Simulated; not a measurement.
# Mg2Mn2O6, a composed functional +U: a self-consistent calculation at fixed positions

Program: an electronic-structure code (development build), plane waves with its own PAW datasets. The cell is a known structure type with other elements put in, then strained and with its atoms displaced. It was generated, and needn't be a real material.

## Input

Lengths are in Å, energies in eV and positions fractional. Keys for the starting density, mixing and convergence are left out.

```yaml
crystal:
  lattice:
    - [5.767977, 0.052902, -0.014246]
    - [-2.387647, 4.611445, 0.096041]
    - [-2.425792, 1.759814, 4.248638]
  atoms:
    - { symbol: Mg, position: [0.109133, 0.375661, 0.383324] }
    - { symbol: Mg, position: [0.919321, 0.629263, 0.672235] }
    - { symbol: Mn, position: [0.450159, 0.171271, 0.109463] }
    - { symbol: Mn, position: [0.54512, 0.876815, 0.852886] }
    - { symbol: O, position: [0.738593, 0.96408, 0.216701] }
    - { symbol: O, position: [0.761609, 0.540873, 0.950074] }
    - { symbol: O, position: [0.769882, 0.25444, 0.582176] }
    - { symbol: O, position: [0.235812, 0.033337, 0.772872] }
    - { symbol: O, position: [0.223258, 0.486685, 0.049846] }
    - { symbol: O, position: [0.275712, 0.719717, 0.493249] }
kpoints:
  mp_grid: { grid: [4, 4, 4], shift: [0.5, 0.0, 0.5] }
magnetization:
  spin_polarized: false
scf:
  occupations: { method: fermi_dirac, width: 0.0367 }
  lower_state_search: "off"
hamiltonian:
  pseudopotentials: { kind: paw }
  xc: { exchange: r2scan, correlation: pbe }
  hubbard:
    projectors: all-electron-ortho-atomic
    sites: [{ species: Mn, l: d, u_eff: 2.74 }]
total_charge: -1
basis:
  ecutwfc: 500
```

## Result

- Free energy: -15059.0293 eV per cell, -1505.9029 eV per atom (its zero depends on the PAW datasets)
- Energy extrapolated to zero smearing: -15059.0098 eV per cell
- Valence electrons: 87
- k-points at the start of the run: 32
- Spin: not polarised

Electrons near each atom are the smooth valence density's integral over a sphere (radii in Å: Mg 1.40, Mn 1.40, O 0.95). The spheres may overlap, only waves up to 11 Å⁻¹ are summed, and the values aren't ionic charges.

| Atom | Electrons |
|---|---|
| Mg 1 | 10.13 |
| Mg 2 | 10.11 |
| Mn 3 | 14.42 |
| Mn 4 | 14.76 |
| O 5 | 5.70 |
| O 6 | 5.74 |
| O 7 | 5.69 |
| O 8 | 5.77 |
| O 9 | 5.75 |
| O 10 | 5.71 |

Eigenvalues of the Hubbard occupation matrices (for one spin):

- Mn 3 3d: 0.15 0.24 0.29 0.93 0.99
- Mn 4 3d: 0.19 0.24 0.36 0.81 0.99

Long-wave Fourier components of the smooth valence density, as its integral over the cell times exp(-iG·r), in electrons:

| h k l | d, Å | Re | Im |
|---|---|---|---|
| 1 0 0 | 4.911 | -9.00 | -1.53 |
| 1 -1 -1 | 4.342 | -2.81 | -1.20 |
| 0 1 0 | 4.237 | 1.63 | -1.10 |
| 0 0 1 | 4.207 | 8.81 | 6.16 |
| 0 1 1 | 3.871 | -8.09 | 0.98 |
| 1 0 -1 | 3.806 | -13.9 | 0.98 |
| 1 -1 0 | 3.755 | -17.5 | 1.43 |
| 2 -1 -1 | 2.860 | -26.0 | 0.61 |
| 1 1 0 | 2.847 | -25.0 | 2.97 |
| 1 0 1 | 2.808 | -25.0 | 2.92 |
| 1 -1 -2 | 2.598 | 15.4 | 0.22 |
| 1 -2 -1 | 2.595 | 21.2 | 5.30 |
| 0 1 -1 | 2.518 | 21.7 | -2.61 |
| 1 1 1 | 2.474 | 3.49 | 1.43 |

This state isn't known to be the ground state.
